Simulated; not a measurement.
# Sb2CuCe, a composed functional: a self-consistent calculation at fixed positions

Program: an electronic-structure code (development build), plane waves with its own PAW datasets. The cell is a known structure type with other elements put in, then strained and with its atoms displaced. It was generated, and needn't be a real material.

## Input

Lengths are in Å, energies in eV and positions fractional. Keys for the starting density, mixing and convergence are left out.

```yaml
crystal:
  lattice:
    - [0.001795, 4.085683, 4.089234]
    - [4.052362, -0.001564, 4.092593]
    - [4.045053, 4.081733, 0.005746]
  atoms:
    - { symbol: Sb, position: [0.286526, 0.212892, 0.243873] }
    - { symbol: Sb, position: [0.77412, 0.763904, 0.732724] }
    - { symbol: Cu, position: [0.480744, 0.516445, 0.459091] }
    - { symbol: Ce, position: [0.013321, 0.996572, 0.984092] }
kpoints:
  mp_grid: { grid: [4, 4, 4], shift: [0.5, 0.0, 0.0] }
magnetization:
  spin_polarized: false
scf:
  occupations: { method: methfessel_paxton, width: 0.0269 }
  lower_state_search: "off"
hamiltonian:
  pseudopotentials: { kind: paw }
  xc: { exchange: { slater: 0.84, pbe: 0.16 }, correlation: pbesol }
basis:
  ecutwfc: 420
```

## Result

- Free energy: -25565.8310 eV per cell, -6391.4577 eV per atom (its zero depends on the PAW datasets)
- Energy extrapolated to zero smearing: -25565.8309 eV per cell
- Valence electrons: 61
- k-points at the start of the run: 32
- Spin: not polarised

Electrons near each atom are the smooth valence density's integral over a sphere (radii in Å: Sb 1.40, Cu 1.40, Ce 1.40). The spheres may overlap, only waves up to 11 Å⁻¹ are summed, and the values aren't ionic charges.

| Atom | Electrons |
|---|---|
| Sb 1 | 12.93 |
| Sb 2 | 12.92 |
| Cu 3 | 17.90 |
| Ce 4 | 9.15 |

Long-wave Fourier components of the smooth valence density, as its integral over the cell times exp(-iG·r), in electrons:

| h k l | d, Å | Re | Im |
|---|---|---|---|
| 0 1 0 | 4.708 | -5.31 | 2.17 |
| 1 1 1 | 4.706 | -10.6 | -4.16 |
| 1 0 0 | 4.703 | -9.97 | -2.47 |
| 0 0 1 | 4.697 | -9.49 | -3.57 |
| 1 1 0 | 4.088 | 1.37 | 2.45 |
| 1 0 1 | 4.085 | 0.13 | 8.73 |
| 0 1 1 | 4.048 | 1.23 | 0.12 |
| 2 1 1 | 2.890 | 33.9 | 1.39 |
| 0 1 -1 | 2.889 | 34.4 | -5.40 |
| 1 2 1 | 2.880 | 34.8 | 3.17 |
| 1 -1 0 | 2.877 | 34.2 | -1.59 |
| 1 1 2 | 2.873 | 33.3 | 8.31 |
| 1 0 -1 | 2.873 | 34.6 | -7.11 |
| 2 2 1 | 2.464 | -6.49 | -4.39 |

This state isn't known to be the ground state.
